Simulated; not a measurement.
# Rh2Eu6, a composed functional: a self-consistent calculation at fixed positions

Program: an electronic-structure code (development build), plane waves with its own PAW datasets. The cell is a known structure type with other elements put in, at an estimated volume. It was generated, and needn't be a real material.

## Input

Lengths are in Å, energies in eV and positions fractional. Keys for the starting density, mixing and convergence are left out.

```yaml
crystal:
  lattice:
    - [3.785657, 0.0, 0.0]
    - [1.892829, -5.402542, 0.0]
    - [0.0, 0.0, -9.969943]
  atoms:
    - { symbol: Rh, position: [0.2357, 0.5286, 0.636] }
    - { symbol: Rh, position: [0.7643, 0.4714, 0.136] }
    - { symbol: Eu, position: [0.636, 0.728, 0.419] }
    - { symbol: Eu, position: [0.364, 0.272, 0.919] }
    - { symbol: Eu, position: [0.9507, 0.0986, 0.642] }
    - { symbol: Eu, position: [0.0493, 0.9014, 0.142] }
    - { symbol: Eu, position: [0.6329, 0.7342, 0.841] }
    - { symbol: Eu, position: [0.3671, 0.2658, 0.341] }
kpoints:
  mp_grid: { grid: [5, 4, 2], shift: [0.0, 0.0, 0.0] }
magnetization:
  spin_polarized: false
scf:
  occupations: { method: fermi_dirac }
  lower_state_search: "off"
hamiltonian:
  pseudopotentials: { kind: paw }
  xc:
    exchange: { pbe: { weight: 1.0, kappa: 0.507, mu: 0.1943 } }
    correlation: { pbe: { weight: 1.0, beta: 0.0345 } }
basis:
  ecutwfc: 420
```

## Result

- Free energy: -65241.1284 eV per cell, -8155.1411 eV per atom (its zero depends on the PAW datasets)
- Energy extrapolated to zero smearing: -65238.9294 eV per cell
- Valence electrons: 136
- k-points at the start of the run: 22
- Spin: not polarised

Electrons near each atom are the smooth valence density's integral over a sphere (radii in Å: Rh 1.40, Eu 1.40). The spheres may overlap, only waves up to 11 Å⁻¹ are summed, and the values aren't ionic charges.

| Atom | Electrons |
|---|---|
| Rh 1 | 16.20 |
| Rh 2 | 16.20 |
| Eu 3 | 14.92 |
| Eu 4 | 14.92 |
| Eu 5 | 14.85 |
| Eu 6 | 14.85 |
| Eu 7 | 14.93 |
| Eu 8 | 14.93 |

Long-wave Fourier components of the smooth valence density, as its integral over the cell times exp(-iG·r), in electrons:

| h k l | d, Å | Re | Im |
|---|---|---|---|
| 0 1 0 | 5.402 | -12.9 | 0.00 |
| 0 0 2 | 4.985 | -6.70 | -7.30 |
| 0 1 1 | 4.750 | -1.23 | -2.31 |
| 0 1 -1 | 4.750 | 1.23 | -2.31 |
| 0 1 2 | 3.664 | -1.23 | 1.69 |
| 0 1 -2 | 3.664 | -1.23 | -1.69 |
| 1 0 0 | 3.573 | -6.13 | 0.00 |
| 1 1 0 | 3.573 | -6.13 | 0.00 |
| 1 0 1 | 3.363 | 7.21 | 5.86 |
| 1 0 -1 | 3.363 | -7.21 | 5.86 |
| 1 1 1 | 3.363 | -7.21 | -5.86 |
| 1 1 -1 | 3.363 | 7.21 | -5.86 |
| 1 0 2 | 2.904 | -5.26 | -41.0 |
| 1 0 -2 | 2.904 | -5.26 | 41.0 |

This state isn't known to be the ground state.
